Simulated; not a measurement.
# B2N3Ce3Ni2, PBE: a self-consistent calculation at fixed positions

Program: an electronic-structure code (development build), plane waves with its own PAW datasets. The cell is strained, with displaced atoms. It was generated, and needn't be a real material.

## Input

Lengths are in Å, energies in eV and positions fractional. Keys for the starting density, mixing and convergence are left out.

```yaml
crystal:
  lattice:
    - [0.034355, 3.648682, -0.053842]
    - [3.560185, 0.034355, 0.028214]
    - [1.717383, 1.993972, -10.330587]
  atoms:
    - { symbol: B, position: [0.186953, 0.210243, 0.59527] }
    - { symbol: B, position: [0.789986, 0.777626, 0.410383] }
    - { symbol: "N", position: [0.086178, 0.112116, 0.781779] }
    - { symbol: "N", position: [0.897417, 0.856918, 0.245826] }
    - { symbol: Ce, position: [0.370399, 0.345437, 0.266167] }
    - { symbol: Ce, position: [0.640859, 0.608945, 0.748267] }
    - { symbol: "N", position: [0.485337, 0.517423, 0.004594] }
    - { symbol: Ce, position: [0.999416, 0.9674, 0.991225] }
    - { symbol: Ni, position: [0.247819, 0.773251, 0.497736] }
    - { symbol: Ni, position: [0.713071, 0.253196, 0.498313] }
kpoints:
  mp_grid: { grid: [5, 5, 2], shift: [0.0, 0.0, 0.0] }
magnetization:
  spin_polarized: false
scf:
  occupations: { method: fermi_dirac }
  lower_state_search: "off"
hamiltonian:
  pseudopotentials: { kind: paw }
  xc: pbe
basis:
  ecutwfc: 420
```

## Result

- Free energy: -32879.4188 eV per cell, -3287.9419 eV per atom (its zero depends on the PAW datasets)
- Energy extrapolated to zero smearing: -32879.2021 eV per cell
- Valence electrons: 93
- k-points at the start of the run: 26
- Spin: not polarised

Electrons near each atom are the smooth valence density's integral over a sphere (radii in Å: B 1.15, N 1.02, Ce 1.40, Ni 1.38). The spheres may overlap, only waves up to 11 Å⁻¹ are summed, and the values aren't ionic charges.

| Atom | Electrons |
|---|---|
| B 1 | 2.93 |
| B 2 | 3.22 |
| N 3 | 4.88 |
| N 4 | 4.83 |
| Ce 5 | 9.40 |
| Ce 6 | 9.42 |
| N 7 | 4.74 |
| Ce 8 | 9.55 |
| Ni 9 | 18.38 |
| Ni 10 | 18.39 |

Long-wave Fourier components of the smooth valence density, as its integral over the cell times exp(-iG·r), in electrons:

| h k l | d, Å | Re | Im |
|---|---|---|---|
| 0 0 1 | 10.313 | -24.1 | 0.07 |
| 0 0 2 | 5.157 | 22.0 | 4.45 |
| 1 0 1 | 3.610 | 2.59 | 1.08 |
| 1 0 0 | 3.573 | -1.46 | -0.04 |
| 0 1 0 | 3.517 | 1.90 | 0.91 |
| 0 1 1 | 3.498 | -0.76 | 1.46 |
| 0 0 3 | 3.438 | -19.5 | -0.07 |
| 1 0 2 | 3.262 | -0.99 | -0.43 |
| 1 0 -1 | 3.183 | 6.93 | -0.95 |
| 0 1 -1 | 3.182 | 0.67 | 1.74 |
| 0 1 2 | 3.140 | 4.29 | 2.73 |
| 1 0 3 | 2.774 | 5.43 | 1.39 |
| 0 1 -2 | 2.717 | 3.70 | 0.09 |
| 1 0 -2 | 2.693 | -1.59 | -1.99 |

This state isn't known to be the ground state.
